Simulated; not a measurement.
# Si4O8, a composed functional: a self-consistent calculation at fixed positions

Program: an electronic-structure code (development build), plane waves with its own PAW datasets. The cell matches entry 9006301 of the Crystallography Open Database, at 1.048 times its volume per atom.

## Input

Lengths are in Å, energies in eV and positions fractional. Keys for the starting density, mixing and convergence are left out.

```yaml
crystal:
  lattice:
    - [-2.08977068, 2.24449516, 7.90755334]
    - [2.08977068, -2.24449516, 7.90755334]
    - [2.08977068, 2.24449516, -7.90755334]
  atoms:
    - { symbol: Si, position: [0.56134, 0.81134, 0.75] }
    - { symbol: Si, position: [0.93866, 0.68866, 0.25] }
    - { symbol: Si, position: [0.81175, 0.06175, 0.75] }
    - { symbol: Si, position: [0.68825, 0.43825, 0.25] }
    - { symbol: O, position: [0.69644, 0.36527, 0.80753] }
    - { symbol: O, position: [0.05774, 0.88891, 0.69247] }
    - { symbol: O, position: [0.80356, 0.61109, 0.66883] }
    - { symbol: O, position: [0.44226, 0.13473, 0.83117] }
    - { symbol: O, position: [0.25, 0.5724, 0.3224] }
    - { symbol: O, position: [0.75, 0.9276, 0.1776] }
    - { symbol: O, position: [0.55307, 0.75, 0.30307] }
    - { symbol: O, position: [0.94693, 0.25, 0.19693] }
kpoints:
  mp_grid: { grid: [4, 5, 6], shift: [0.0, 0.5, 0.0] }
magnetization:
  spin_polarized: false
scf:
  occupations: { method: cold, width: 0.0144 }
  lower_state_search: "off"
hamiltonian:
  pseudopotentials: { kind: paw }
  xc: { exchange: { rpw86: 0.19, b88: 0.81 }, correlation: vwn5 }
basis:
  ecutwfc: 420
```

## Result

- Free energy: -7250.7870 eV per cell, -604.2322 eV per atom (its zero depends on the PAW datasets)
- Energy extrapolated to zero smearing: -7250.7870 eV per cell
- Valence electrons: 64
- k-points at the start of the run: 62
- Spin: not polarised

Electrons near each atom are the smooth valence density's integral over a sphere (radii in Å: Si 1.40, O 0.95). The spheres may overlap, only waves up to 11 Å⁻¹ are summed, and the values aren't ionic charges.

| Atom | Electrons |
|---|---|
| Si 1 | 6.50 |
| Si 2 | 6.50 |
| Si 3 | 6.58 |
| Si 4 | 6.58 |
| O 5 | 5.95 |
| O 6 | 5.95 |
| O 7 | 5.95 |
| O 8 | 5.95 |
| O 9 | 5.95 |
| O 10 | 5.95 |
| O 11 | 5.92 |
| O 12 | 5.92 |

Long-wave Fourier components of the smooth valence density, as its integral over the cell times exp(-iG·r), in electrons:

| h k l | d, Å | Re | Im |
|---|---|---|---|
| 1 1 -1 | 7.908 | -0.66 | 0.00 |
| 0 1 -1 | 4.318 | 0.00 | -14.5 |
| 1 0 0 | 4.318 | 0.00 | 14.5 |
| 0 1 0 | 4.041 | 0.00 | 5.28 |
| 1 0 -1 | 4.041 | 0.00 | 5.28 |
| 2 2 -2 | 3.954 | 0.11 | 0.00 |
| 1 2 -2 | 3.418 | 0.00 | 4.03 |
| 2 1 -1 | 3.418 | 0.00 | -4.03 |
| 1 2 -1 | 3.275 | 0.00 | -7.86 |
| 2 1 -2 | 3.275 | 0.00 | -7.86 |
| 0 0 1 | 3.059 | 0.00 | -0.32 |
| 1 -1 0 | 3.059 | 0.00 | 0.32 |
| 0 2 -1 | 2.853 | -0.59 | -0.83 |
| 1 1 0 | 2.853 | 0.59 | -0.83 |

This state isn't known to be the ground state.
